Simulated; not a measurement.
# FTlIrAs2, PBE: a self-consistent calculation at fixed positions

Program: an electronic-structure code (development build), plane waves with its own PAW datasets. The cell is a stack of two films. It was generated, and needn't be a real material.

## Input

Lengths are in Å, energies in eV and positions fractional. Keys for the starting density, mixing and convergence are left out.

```yaml
crystal:
  lattice:
    - [4.108005, -0.009509, 0.039893]
    - [1.933609, -3.565441, 0.055715]
    - [0.073013, -0.080045, 7.626419]
  atoms:
    - { symbol: F, position: [0.448847, 0.364508, 0.304621] }
    - { symbol: Tl, position: [0.174551, 0.015922, 0.101609] }
    - { symbol: Ir, position: [0.478791, 0.587266, 0.704129], spin: 1.0 }
    - { symbol: As, position: [0.847576, 0.840913, 0.808162] }
    - { symbol: As, position: [0.222507, 0.224277, 0.573433] }
kpoints:
  mp_grid: { grid: [5, 5, 3], shift: [0.0, 0.0, 0.0] }
magnetization:
  spin_polarized: true
scf:
  occupations: { method: tetrahedron }
hamiltonian:
  pseudopotentials: { kind: paw }
  xc: pbe
basis:
  ecutwfc: 420
```

## Result

- Free energy: -33899.4708 eV per cell, -6779.8942 eV per atom (its zero depends on the PAW datasets)
- Valence electrons: 67
- k-points at the start of the run: 38
- Spin: collinear, with every site's spin moment under 0.01 μB

Electrons near each atom are the smooth valence density's integral over a sphere (radii in Å: F 0.96, Tl 1.40, Ir 1.40, As 1.40). The spheres may overlap, only waves up to 11 Å⁻¹ are summed, and the values aren't ionic charges.

| Atom | Electrons |
|---|---|
| F 1 | 6.60 |
| Tl 2 | 11.14 |
| Ir 3 | 16.20 |
| As 4 | 14.26 |
| As 5 | 14.00 |

Long-wave Fourier components of the smooth valence density, as its integral over the cell times exp(-iG·r), in electrons:

| h k l | d, Å | Re | Im |
|---|---|---|---|
| 0 0 1 | 7.624 | -4.91 | 20.8 |
| 0 0 2 | 3.812 | -14.0 | -12.2 |
| 1 0 0 | 3.607 | -5.18 | -12.5 |
| 0 1 0 | 3.560 | 2.03 | -0.81 |
| 1 1 0 | 3.509 | 1.29 | -0.04 |
| 1 0 1 | 3.269 | 0.46 | 7.28 |
| 0 1 1 | 3.252 | -3.15 | 8.05 |
| 1 0 -1 | 3.251 | 15.8 | 8.63 |
| 1 1 1 | 3.221 | 3.50 | -1.96 |
| 0 1 -1 | 3.200 | 23.7 | 15.0 |
| 1 1 -1 | 3.155 | 8.46 | 2.92 |
| 0 1 2 | 2.630 | -0.33 | -13.8 |
| 1 0 2 | 2.629 | -8.10 | -8.98 |
| 1 1 2 | 2.618 | -28.0 | -10.9 |

This state isn't known to be the ground state.
